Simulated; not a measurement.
# F2Bi, a composed functional: a self-consistent calculation at fixed positions

Program: an electronic-structure code (development build), plane waves with its own PAW datasets. The system is an isolated atom, molecule or cluster in a periodic box.

## Input

Lengths are in Å, energies in eV and positions fractional. Keys for the starting density, mixing and convergence are left out.

```yaml
crystal:
  lattice:
    - [13.467509, 0.0, 0.0]
    - [0.0, 14.10268, 0.0]
    - [0.0, 0.0, 12.121395]
  atoms:
    - { symbol: F, position: [0.513800118, 0.588243953, 0.520940958] }
    - { symbol: F, position: [0.431175786, 0.411756047, 0.492242919] }
    - { symbol: Bi, position: [0.568824214, 0.462153281, 0.479059042] }
kpoints:
  mp_grid: { grid: [1, 1, 1], shift: [0.0, 0.0, 0.0] }
magnetization:
  spin_polarized: true
scf:
  occupations: { method: fermi_dirac }
hamiltonian:
  pseudopotentials: { kind: paw }
  xc: { exchange: { slater: 0.3, b88: 0.7 }, correlation: lda }
basis:
  ecutwfc: 420
```

## Result

- Free energy: -14025.2850 eV per cell, -4675.0950 eV per atom (its zero depends on the PAW datasets)
- Energy extrapolated to zero smearing: -14025.2799 eV per cell
- Valence electrons: 29
- k-points at the start of the run: 1
- Spin: collinear
- Total spin moment of the cell: about 1.0 μB

Electrons near each atom are the smooth valence density's integral over a sphere (radii in Å: F 0.96, Bi 1.40). The spheres may overlap, only waves up to 11 Å⁻¹ are summed, and the values aren't ionic charges. The spin moments are the program's own, from other spheres that don't overlap.

| Atom | Electrons | Spin moment, μB |
|---|---|---|
| F 1 | 6.69 | 0.04 |
| F 2 | 6.69 | 0.04 |
| Bi 3 | 12.91 | 0.07 |

Long-wave Fourier components of the smooth valence density, as its integral over the cell times exp(-iG·r), in electrons:

| h k l | d, Å | Re | Im |
|---|---|---|---|
| 0 1 0 | 14.103 | -25.8 | -3.29 |
| 1 0 0 | 13.467 | -26.3 | 3.43 |
| 0 0 1 | 12.121 | -27.9 | -1.21 |
| 1 1 0 | 9.740 | 22.8 | -0.95 |
| 1 -1 0 | 9.740 | 23.9 | -6.02 |
| 0 1 1 | 9.193 | 23.7 | 4.35 |
| 0 1 -1 | 9.193 | 25.8 | 1.93 |
| 1 0 1 | 9.010 | 25.8 | -2.19 |
| 1 0 -1 | 9.010 | 24.8 | -4.14 |
| 1 1 1 | 7.592 | -21.4 | -0.31 |
| 1 1 -1 | 7.592 | -22.4 | 1.92 |
| 1 -1 1 | 7.592 | -24.5 | 4.79 |
| 1 -1 -1 | 7.592 | -21.5 | 6.53 |
| 0 2 0 | 7.051 | 17.4 | 5.85 |

This state isn't known to be the ground state.
